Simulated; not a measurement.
# O2Gd2Se, PBE: a self-consistent calculation at fixed positions

Program: an electronic-structure code (development build), plane waves with its own PAW datasets. The cell is a known structure type with other elements put in, then strained and with its atoms displaced. It was generated, and needn't be a real material.

## Input

Lengths are in Å, energies in eV and positions fractional. Keys for the starting density, mixing and convergence are left out.

```yaml
crystal:
  lattice:
    - [3.890551, -0.017038, 0.000584]
    - [-1.96003, 3.369858, -0.001392]
    - [0.001038, -0.002259, 6.885593]
  atoms:
    - { symbol: O, position: [0.302339, 0.657902, 0.620951] }
    - { symbol: O, position: [0.701094, 0.31401, 0.364973] }
    - { symbol: Gd, position: [0.367973, 0.68649, 0.301359] }
    - { symbol: Gd, position: [0.637699, 0.271422, 0.705364] }
    - { symbol: Se, position: [0.927566, 0.929125, 0.982143] }
kpoints:
  mp_grid: { grid: [5, 5, 3], shift: [0.0, 0.5, 0.5] }
magnetization:
  spin_polarized: false
scf:
  occupations: { method: fermi_dirac }
  lower_state_search: "off"
hamiltonian:
  pseudopotentials: { kind: paw }
  xc: pbe
basis:
  ecutwfc: 420
```

## Result

- Free energy: -25263.2948 eV per cell, -5052.6590 eV per atom (its zero depends on the PAW datasets)
- Energy extrapolated to zero smearing: -25262.5529 eV per cell
- Valence electrons: 64
- k-points at the start of the run: 38
- Spin: not polarised

Electrons near each atom are the smooth valence density's integral over a sphere (radii in Å: O 0.95, Gd 1.40, Se 1.40). The spheres may overlap, only waves up to 11 Å⁻¹ are summed, and the values aren't ionic charges.

| Atom | Electrons |
|---|---|
| O 1 | 5.70 |
| O 2 | 5.69 |
| Gd 3 | 16.00 |
| Gd 4 | 15.96 |
| Se 5 | 15.09 |

Long-wave Fourier components of the smooth valence density, as its integral over the cell times exp(-iG·r), in electrons:

| h k l | d, Å | Re | Im |
|---|---|---|---|
| 0 0 1 | 6.886 | -2.62 | 1.51 |
| 0 0 2 | 3.443 | -8.03 | 3.45 |
| 1 -1 0 | 3.380 | -7.53 | 2.68 |
| 0 1 0 | 3.361 | -0.03 | 3.84 |
| 1 0 0 | 3.354 | -7.79 | 5.48 |
| 1 -1 1 | 3.035 | 30.8 | -2.11 |
| 1 -1 -1 | 3.034 | 6.65 | -0.70 |
| 0 1 -1 | 3.021 | 1.56 | 1.25 |
| 0 1 1 | 3.020 | 27.5 | 7.79 |
| 1 0 -1 | 3.016 | 25.4 | 3.98 |
| 1 0 1 | 3.016 | 6.54 | 6.63 |
| 1 -1 2 | 2.413 | 14.2 | 2.16 |
| 1 -1 -2 | 2.411 | 19.4 | -2.67 |
| 0 1 -2 | 2.406 | 15.2 | 4.27 |

This state isn't known to be the ground state.
